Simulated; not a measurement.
# H8Pt4, PBE: a self-consistent calculation at fixed positions

Program: an electronic-structure code (development build), plane waves with its own PAW datasets. The cell is a known structure type with other elements put in, at an estimated volume. It was generated, and needn't be a real material.

## Input

Lengths are in Å, energies in eV and positions fractional. Keys for the starting density, mixing and convergence are left out.

```yaml
crystal:
  lattice:
    - [4.396802, 0.0, 0.0]
    - [0.0, 4.462029, 0.0]
    - [0.0, 0.0, 6.064526]
  atoms:
    - { symbol: H, position: [0.107, 0.112, 0.425] }
    - { symbol: H, position: [0.393, 0.888, 0.925] }
    - { symbol: H, position: [0.607, 0.388, 0.575] }
    - { symbol: H, position: [0.893, 0.612, 0.075] }
    - { symbol: H, position: [0.893, 0.888, 0.575] }
    - { symbol: H, position: [0.607, 0.112, 0.075] }
    - { symbol: H, position: [0.393, 0.612, 0.425] }
    - { symbol: H, position: [0.107, 0.388, 0.925] }
    - { symbol: Pt, position: [0.0, 0.0, 0.0] }
    - { symbol: Pt, position: [0.5, 0.0, 0.5] }
    - { symbol: Pt, position: [0.5, 0.5, 0.0] }
    - { symbol: Pt, position: [0.0, 0.5, 0.5] }
kpoints:
  mp_grid: { grid: [4, 4, 3], shift: [0.5, 0.5, 0.5] }
magnetization:
  spin_polarized: false
scf:
  occupations: { method: fermi_dirac }
  lower_state_search: "off"
hamiltonian:
  pseudopotentials: { kind: paw }
  xc: pbe
basis:
  ecutwfc: 420
```

## Result

- Free energy: -50214.4744 eV per cell, -4184.5395 eV per atom (its zero depends on the PAW datasets)
- Energy extrapolated to zero smearing: -50214.4580 eV per cell
- Valence electrons: 80
- k-points at the start of the run: 8
- Spin: not polarised

Electrons near each atom are the smooth valence density's integral over a sphere (radii in Å: H 0.66, Pt 1.40). The spheres may overlap, only waves up to 11 Å⁻¹ are summed, and the values aren't ionic charges.

| Atom | Electrons |
|---|---|
| H 1 | 0.62 |
| H 2 | 0.62 |
| H 3 | 0.62 |
| H 4 | 0.62 |
| H 5 | 0.62 |
| H 6 | 0.62 |
| H 7 | 0.62 |
| H 8 | 0.62 |
| Pt 9 | 16.82 |
| Pt 10 | 16.82 |
| Pt 11 | 16.82 |
| Pt 12 | 16.82 |

Long-wave Fourier components of the smooth valence density, as its integral over the cell times exp(-iG·r), in electrons:

| h k l | d, Å | Re | Im |
|---|---|---|---|
| 0 0 2 | 3.032 | 46.3 | 0.00 |
| 1 1 1 | 2.783 | 37.8 | 0.00 |
| 1 1 -1 | 2.783 | 37.8 | 0.00 |
| 1 -1 1 | 2.783 | 37.8 | 0.00 |
| 1 -1 -1 | 2.783 | 37.8 | 0.00 |
| 1 0 2 | 2.496 | 2.05 | 0.00 |
| 1 0 -2 | 2.496 | -2.05 | 0.00 |
| 0 2 0 | 2.231 | 31.0 | 0.00 |
| 2 0 0 | 2.198 | 30.6 | 0.00 |
| 1 1 2 | 2.179 | 1.40 | 0.00 |
| 1 1 -2 | 2.179 | -1.40 | 0.00 |
| 1 -1 2 | 2.179 | -1.40 | 0.00 |
| 1 -1 -2 | 2.179 | 1.40 | 0.00 |
| 0 2 1 | 2.094 | -1.40 | 0.00 |

This state isn't known to be the ground state.
